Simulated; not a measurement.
# Br2In2Sb4S8, r2SCAN: a self-consistent calculation at fixed positions

Program: an electronic-structure code (development build), plane waves with its own PAW datasets. The cell is a crystal's, with a point defect. It was generated, and needn't be a real material.

## Input

Lengths are in Å, energies in eV and positions fractional. Keys for the starting density, mixing and convergence are left out.

```yaml
crystal:
  lattice:
    - [0.033947, 3.560609, 0.040641]
    - [10.080508, -1.691742, 0.102319]
    - [-4.52327, 1.634525, -9.88561]
  atoms:
    - { symbol: Br, position: [0.333447, 0.117876, 0.427676] }
    - { symbol: In, position: [0.660115, 0.904344, 0.565307] }
    - { symbol: Sb, position: [0.063453, 0.336283, 0.234705] }
    - { symbol: Sb, position: [0.001162, 0.707269, 0.799544] }
    - { symbol: Sb, position: [0.690632, 0.307398, 0.895893] }
    - { symbol: Sb, position: [0.329737, 0.697525, 0.11636] }
    - { symbol: S, position: [0.166737, 0.070478, 0.639077] }
    - { symbol: S, position: [0.726471, 0.909261, 0.341008] }
    - { symbol: S, position: [0.35842, 0.499793, 0.866736] }
    - { symbol: S, position: [0.730221, 0.489552, 0.136994] }
    - { symbol: S, position: [0.117251, 0.170186, 0.973557] }
    - { symbol: S, position: [0.876849, 0.804757, 0.019688] }
    - { symbol: S, position: [0.47637, 0.126458, 0.19206] }
    - { symbol: S, position: [0.481092, 0.843022, 0.784191] }
    - { symbol: In, position: [0.887607, 0.324067, 0.540786] }
    - { symbol: Br, position: [0.13447, 0.688774, 0.464804] }
kpoints:
  mp_grid: { grid: [5, 2, 2], shift: [0.5, 0.0, 0.5] }
magnetization:
  spin_polarized: false
scf:
  occupations: { method: fermi_dirac }
  lower_state_search: "off"
hamiltonian:
  pseudopotentials: { kind: paw }
  xc: r2scan
total_charge: 1
basis:
  ecutwfc: 500
```

## Result

- Free energy: -50058.8716 eV per cell, -3128.6795 eV per atom (its zero depends on the PAW datasets)
- Energy extrapolated to zero smearing: -50058.7819 eV per cell
- Valence electrons: 147
- k-points at the start of the run: 10
- Spin: not polarised

Electrons near each atom are the smooth valence density's integral over a sphere (radii in Å: Br 1.40, In 1.40, Sb 1.40, S 1.32). The spheres may overlap, only waves up to 11 Å⁻¹ are summed, and the values aren't ionic charges.

| Atom | Electrons |
|---|---|
| Br 1 | 6.21 |
| In 2 | 11.70 |
| Sb 3 | 12.88 |
| Sb 4 | 13.58 |
| Sb 5 | 12.98 |
| Sb 6 | 12.94 |
| S 7 | 5.49 |
| S 8 | 5.33 |
| S 9 | 5.33 |
| S 10 | 5.34 |
| S 11 | 5.26 |
| S 12 | 5.62 |
| S 13 | 5.12 |
| S 14 | 5.70 |
| In 15 | 11.36 |
| Br 16 | 6.16 |

Long-wave Fourier components of the smooth valence density, as its integral over the cell times exp(-iG·r), in electrons:

| h k l | d, Å | Re | Im |
|---|---|---|---|
| 0 0 1 | 9.848 | 7.24 | 2.27 |
| 0 1 0 | 9.128 | -3.53 | 0.68 |
| 0 1 -1 | 8.838 | -10.1 | -0.01 |
| 0 1 1 | 5.606 | -28.3 | 7.50 |
| 0 1 -2 | 5.405 | -0.70 | -0.09 |
| 0 2 -1 | 5.045 | -12.2 | -6.31 |
| 0 0 2 | 4.924 | 3.99 | -3.06 |
| 0 2 0 | 4.564 | -32.4 | 13.9 |
| 0 2 -2 | 4.419 | 0.57 | 7.56 |
| 0 1 2 | 3.720 | 13.5 | -7.16 |
| 0 1 -3 | 3.621 | -19.4 | -3.09 |
| 0 2 1 | 3.596 | -14.6 | -12.2 |
| 1 0 0 | 3.508 | 10.3 | 3.80 |
| 1 -1 1 | 3.472 | 18.1 | -10.5 |

This state isn't known to be the ground state.
